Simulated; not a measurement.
# Ho2Rh4, r2SCAN: a self-consistent calculation at fixed positions

Program: an electronic-structure code (development build), plane waves with its own PAW datasets. The cell is a known structure type with other elements put in, then strained and with its atoms displaced. It was generated, and needn't be a real material.

## Input

Lengths are in Å, energies in eV and positions fractional. Keys for the starting density, mixing and convergence are left out.

```yaml
crystal:
  lattice:
    - [0.017323, 3.772759, 3.684807]
    - [3.799568, -0.024034, 3.726164]
    - [3.778406, 3.792954, -0.002872]
  atoms:
    - { symbol: Ho, position: [0.010202, 0.993805, 0.001926] }
    - { symbol: Ho, position: [0.249596, 0.241558, 0.272477] }
    - { symbol: Rh, position: [0.632944, 0.621646, 0.624983] }
    - { symbol: Rh, position: [0.138126, 0.623146, 0.630086] }
    - { symbol: Rh, position: [0.608886, 0.628316, 0.1381] }
    - { symbol: Rh, position: [0.627089, 0.117057, 0.628344] }
kpoints:
  mp_grid: { grid: [4, 4, 4], shift: [0.5, 0.5, 0.5] }
magnetization:
  spin_polarized: false
scf:
  occupations: { method: fermi_dirac, width: 0.0196 }
  lower_state_search: standard
hamiltonian:
  pseudopotentials: { kind: paw }
  xc: r2scan
basis:
  ecutwfc: 500
```

## Result

- Free energy: -48320.5869 eV per cell, -8053.4312 eV per atom (its zero depends on the PAW datasets)
- Energy extrapolated to zero smearing: -48320.5524 eV per cell
- Valence electrons: 110
- k-points at the start of the run: 32
- Spin: not polarised

Electrons near each atom are the smooth valence density's integral over a sphere (radii in Å: Ho 1.40, Rh 1.40). The spheres may overlap, only waves up to 11 Å⁻¹ are summed, and the values aren't ionic charges.

| Atom | Electrons |
|---|---|
| Ho 1 | 18.97 |
| Ho 2 | 18.98 |
| Rh 3 | 16.42 |
| Rh 4 | 16.43 |
| Rh 5 | 16.42 |
| Rh 6 | 16.41 |

Long-wave Fourier components of the smooth valence density, as its integral over the cell times exp(-iG·r), in electrons:

| h k l | d, Å | Re | Im |
|---|---|---|---|
| 0 1 0 | 4.375 | -1.37 | 3.64 |
| 0 0 1 | 4.342 | -5.23 | 2.30 |
| 1 1 1 | 4.338 | -1.71 | -2.65 |
| 1 0 0 | 4.311 | -3.69 | 0.34 |
| 1 0 1 | 3.795 | 0.25 | 0.90 |
| 0 1 1 | 3.780 | 1.00 | 1.73 |
| 1 1 0 | 3.707 | 1.09 | -1.23 |
| 1 -1 0 | 2.679 | 24.7 | 0.11 |
| 1 1 2 | 2.677 | 24.4 | -3.67 |
| 0 1 -1 | 2.667 | 24.4 | 2.37 |
| 1 2 1 | 2.660 | 24.6 | -2.03 |
| 2 1 1 | 2.636 | 24.5 | 1.22 |
| 1 0 -1 | 2.633 | 24.4 | -0.54 |
| 1 -1 1 | 2.293 | 19.6 | -23.9 |

This state isn't known to be the ground state.
